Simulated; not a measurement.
# Be2Yb2In4, PBE: a self-consistent calculation at fixed positions

Program: an electronic-structure code (development build), plane waves with its own PAW datasets. The cell is a known structure type with other elements put in, then strained and with its atoms displaced. It was generated, and needn't be a real material.

## Input

Lengths are in Å, energies in eV and positions fractional. Keys for the starting density, mixing and convergence are left out.

```yaml
crystal:
  lattice:
    - [4.132517, -0.011477, 0.08616]
    - [2.080023, -5.070667, 0.146]
    - [-0.151666, 0.151062, -7.383624]
  atoms:
    - { symbol: Be, position: [0.772645, 0.436729, 0.769782] }
    - { symbol: Be, position: [0.228559, 0.583292, 0.220098] }
    - { symbol: Yb, position: [0.028513, 0.917392, 0.74864] }
    - { symbol: Yb, position: [0.973979, 0.086659, 0.256984] }
    - { symbol: In, position: [0.34916, 0.323988, 0.955794] }
    - { symbol: In, position: [0.581932, 0.737532, 0.443939] }
    - { symbol: In, position: [0.644078, 0.735063, 0.050669] }
    - { symbol: In, position: [0.344771, 0.291184, 0.541221] }
kpoints:
  mp_grid: { grid: [5, 4, 3], shift: [0.0, 0.0, 0.5] }
magnetization:
  spin_polarized: false
scf:
  occupations: { method: fermi_dirac }
  lower_state_search: "off"
hamiltonian:
  pseudopotentials: { kind: paw }
  xc: pbe
basis:
  ecutwfc: 420
```

## Result

- Free energy: -50166.3733 eV per cell, -6270.7967 eV per atom (its zero depends on the PAW datasets)
- Energy extrapolated to zero smearing: -50166.2732 eV per cell
- Valence electrons: 104
- k-points at the start of the run: 31
- Spin: not polarised

Electrons near each atom are the smooth valence density's integral over a sphere (radii in Å: Be 1.31, Yb 1.40, In 1.40). The spheres may overlap, only waves up to 11 Å⁻¹ are summed, and the values aren't ionic charges.

| Atom | Electrons |
|---|---|
| Be 1 | 1.88 |
| Be 2 | 2.05 |
| Yb 3 | 22.13 |
| Yb 4 | 22.20 |
| In 5 | 11.72 |
| In 6 | 11.67 |
| In 7 | 11.72 |
| In 8 | 11.61 |

Long-wave Fourier components of the smooth valence density, as its integral over the cell times exp(-iG·r), in electrons:

| h k l | d, Å | Re | Im |
|---|---|---|---|
| 0 0 1 | 7.374 | -0.57 | -1.47 |
| 0 1 0 | 5.062 | 23.8 | 1.09 |
| 0 1 -1 | 4.255 | 4.42 | 2.33 |
| 0 1 1 | 4.096 | -10.6 | 0.14 |
| 1 1 0 | 3.830 | 14.8 | -0.35 |
| 1 0 0 | 3.818 | 13.0 | -3.60 |
| 0 0 2 | 3.687 | -9.17 | 1.94 |
| 1 1 -1 | 3.476 | 17.4 | 2.22 |
| 1 0 -1 | 3.423 | -10.6 | 0.85 |
| 1 0 1 | 3.360 | 12.2 | 3.95 |
| 1 1 1 | 3.326 | -20.3 | 3.74 |
| 0 1 -2 | 3.040 | -33.7 | -0.31 |
| 0 1 2 | 2.924 | -31.8 | 0.22 |
| 1 1 -2 | 2.730 | -43.7 | -0.90 |

This state isn't known to be the ground state.
